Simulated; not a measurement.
# BaPt4Ge10, PBEsol: a self-consistent calculation at fixed positions

Program: an electronic-structure code (development build), plane waves with its own PAW datasets. The system is an isolated atom, molecule or cluster in a periodic box.

## Input

Lengths are in Å, energies in eV and positions fractional. Keys for the starting density, mixing and convergence are left out.

```yaml
crystal:
  lattice:
    - [17.672826, 0.0, 0.0]
    - [0.0, 18.024216, 0.0]
    - [0.0, 0.0, 17.366499]
  atoms:
    - { symbol: Ba, position: [0.496271579, 0.514622613, 0.51700124] }
    - { symbol: Pt, position: [0.557194509, 0.625441373, 0.370685804] }
    - { symbol: Ge, position: [0.563860043, 0.496490142, 0.343035345] }
    - { symbol: Ge, position: [0.615911837, 0.400626045, 0.440897438] }
    - { symbol: Pt, position: [0.50426327, 0.330517743, 0.482009655] }
    - { symbol: Ge, position: [0.444798803, 0.669482257, 0.430760282] }
    - { symbol: Ge, position: [0.392345776, 0.369798319, 0.540262263] }
    - { symbol: Ge, position: [0.605544593, 0.665850018, 0.493910985] }
    - { symbol: Ge, position: [0.456041814, 0.406170538, 0.379784073] }
    - { symbol: Pt, position: [0.660430879, 0.590403478, 0.596205707] }
    - { symbol: Ge, position: [0.553345735, 0.368265337, 0.604552788] }
    - { symbol: Ge, position: [0.546503829, 0.635271441, 0.656964655] }
    - { symbol: Ge, position: [0.339914015, 0.467066697, 0.441817363] }
    - { symbol: Ge, position: [0.662910561, 0.451944687, 0.571999058] }
    - { symbol: Pt, position: [0.337089439, 0.599732844, 0.469474022] }
kpoints:
  mp_grid: { grid: [1, 1, 1], shift: [0.0, 0.0, 0.0] }
magnetization:
  spin_polarized: false
scf:
  occupations: { method: fermi_dirac }
  lower_state_search: "off"
hamiltonian:
  pseudopotentials: { kind: paw }
  xc: pbesol
basis:
  ecutwfc: 420
```

## Result

- Free energy: -97921.3982 eV per cell, -6528.0932 eV per atom (its zero depends on the PAW datasets)
- Energy extrapolated to zero smearing: -97921.1817 eV per cell
- Valence electrons: 222
- k-points at the start of the run: 1
- Spin: not polarised

Electrons near each atom are the smooth valence density's integral over a sphere (radii in Å: Ba 1.40, Pt 1.40, Ge 1.40). The spheres may overlap, only waves up to 11 Å⁻¹ are summed, and the values aren't ionic charges.

| Atom | Electrons |
|---|---|
| Ba 1 | 7.51 |
| Pt 2 | 17.04 |
| Ge 3 | 12.93 |
| Ge 4 | 12.91 |
| Pt 5 | 17.19 |
| Ge 6 | 12.90 |
| Ge 7 | 12.87 |
| Ge 8 | 12.85 |
| Ge 9 | 12.99 |
| Pt 10 | 16.95 |
| Ge 11 | 12.86 |
| Ge 12 | 12.61 |
| Ge 13 | 12.88 |
| Ge 14 | 12.84 |
| Pt 15 | 16.91 |

Long-wave Fourier components of the smooth valence density, as its integral over the cell times exp(-iG·r), in electrons:

| h k l | d, Å | Re | Im |
|---|---|---|---|
| 0 1 0 | 18.024 | -165 | 8.89 |
| 1 0 0 | 17.673 | -174 | 21.0 |
| 0 0 1 | 17.366 | -185 | -15.1 |
| 1 1 0 | 12.619 | 118 | -19.2 |
| 1 -1 0 | 12.619 | 134 | -12.6 |
| 0 1 1 | 12.506 | 138 | 9.95 |
| 0 1 -1 | 12.506 | 135 | -16.3 |
| 1 0 1 | 12.387 | 127 | 4.41 |
| 1 0 -1 | 12.387 | 159 | -28.4 |
| 1 1 1 | 10.209 | -86.9 | -11.7 |
| 1 1 -1 | 10.209 | -109 | 25.9 |
| 1 -1 1 | 10.209 | -91.5 | 0.61 |
| 1 -1 -1 | 10.209 | -123 | 19.7 |
| 0 2 0 | 9.012 | 40.3 | -6.73 |

This state isn't known to be the ground state.
